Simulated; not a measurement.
# PbTiO3, a composed functional: a self-consistent calculation at fixed positions

Program: an electronic-structure code (development build), plane waves with its own PAW datasets. The cell is strained, with displaced atoms. It was generated, and needn't be a real material.

## Input

Lengths are in Å, energies in eV and positions fractional. Keys for the starting density, mixing and convergence are left out.

```yaml
crystal:
  lattice:
    - [3.805211, 0.020454, -0.025008]
    - [0.020454, 3.748909, 0.091028]
    - [-0.026165, 0.095239, 4.113196]
  atoms:
    - { symbol: Pb, position: [0.018139, 0.006377, 0.000861] }
    - { symbol: Ti, position: [0.516732, 0.490418, 0.55865], spin: 1.0 }
    - { symbol: O, position: [0.528527, 0.481155, 0.113387] }
    - { symbol: O, position: [0.474317, 0.991416, 0.602674] }
    - { symbol: O, position: [0.980126, 0.476741, 0.599919] }
kpoints:
  mp_grid: { grid: [3, 3, 3], shift: [0, 0, 0] }
magnetization:
  spin_polarized: true
scf:
  occupations: { method: fermi_dirac }
hamiltonian:
  pseudopotentials: { kind: paw }
  xc:
    exchange: pbe
    correlation: pbe
    exx: [{ coeff: 0.324, omega: 1.113 }, { coeff: 0.033 }]
basis:
  ecutwfc: 420
```

## Result

The hybrid ran on the mesh above. Its free energy and density were then corrected to a 5×5×5 mesh, by adding the change that a PBE run showed between the two meshes.

- Free energy: -16113.6446 eV per cell, -3222.7289 eV per atom (its zero depends on the PAW datasets)
- Valence electrons: 44
- k-points at the start of the run: 14
- Spin: collinear, with every site's spin moment under 0.01 μB

Electrons near each atom are the smooth valence density's integral over a sphere (radii in Å: Pb 1.40, Ti 1.40, O 0.95). The spheres may overlap, only waves up to 11 Å⁻¹ are summed, and the values aren't ionic charges.

| Atom | Electrons |
|---|---|
| Pb 1 | 11.90 |
| Ti 2 | 12.51 |
| O 3 | 5.73 |
| O 4 | 5.82 |
| O 5 | 5.83 |

Long-wave Fourier components of the smooth valence density, as the integral over the cell of the density times exp(-iG·r), in electrons:

| h k l | d, Å | Re | Im |
|---|---|---|---|
| 0 0 1 | 4.109 | -2.98 | 5.80 |
| 1 0 0 | 3.805 | -4.24 | 0.60 |
| 0 1 0 | 3.746 | -4.22 | -1.90 |
| 0 1 1 | 2.836 | 10.2 | 0.48 |
| 1 0 -1 | 2.811 | 9.62 | -1.02 |
| 1 0 1 | 2.773 | 10.1 | -0.50 |
| 0 1 -1 | 2.705 | 9.62 | -0.33 |
| 1 1 0 | 2.684 | 9.09 | -3.58 |
| 1 -1 0 | 2.654 | 8.54 | -3.16 |
| 1 -1 -1 | 2.275 | 8.72 | 4.53 |
| 1 1 1 | 2.273 | 9.38 | -3.89 |
| 1 1 -1 | 2.223 | 7.15 | 5.10 |
| 1 -1 1 | 2.187 | 7.92 | -4.45 |
| 0 0 2 | 2.055 | 10.5 | -12.6 |

This state isn't known to be the ground state. A hybrid can settle in a wrong state on a partly filled d or f shell, so these values are doubtful.
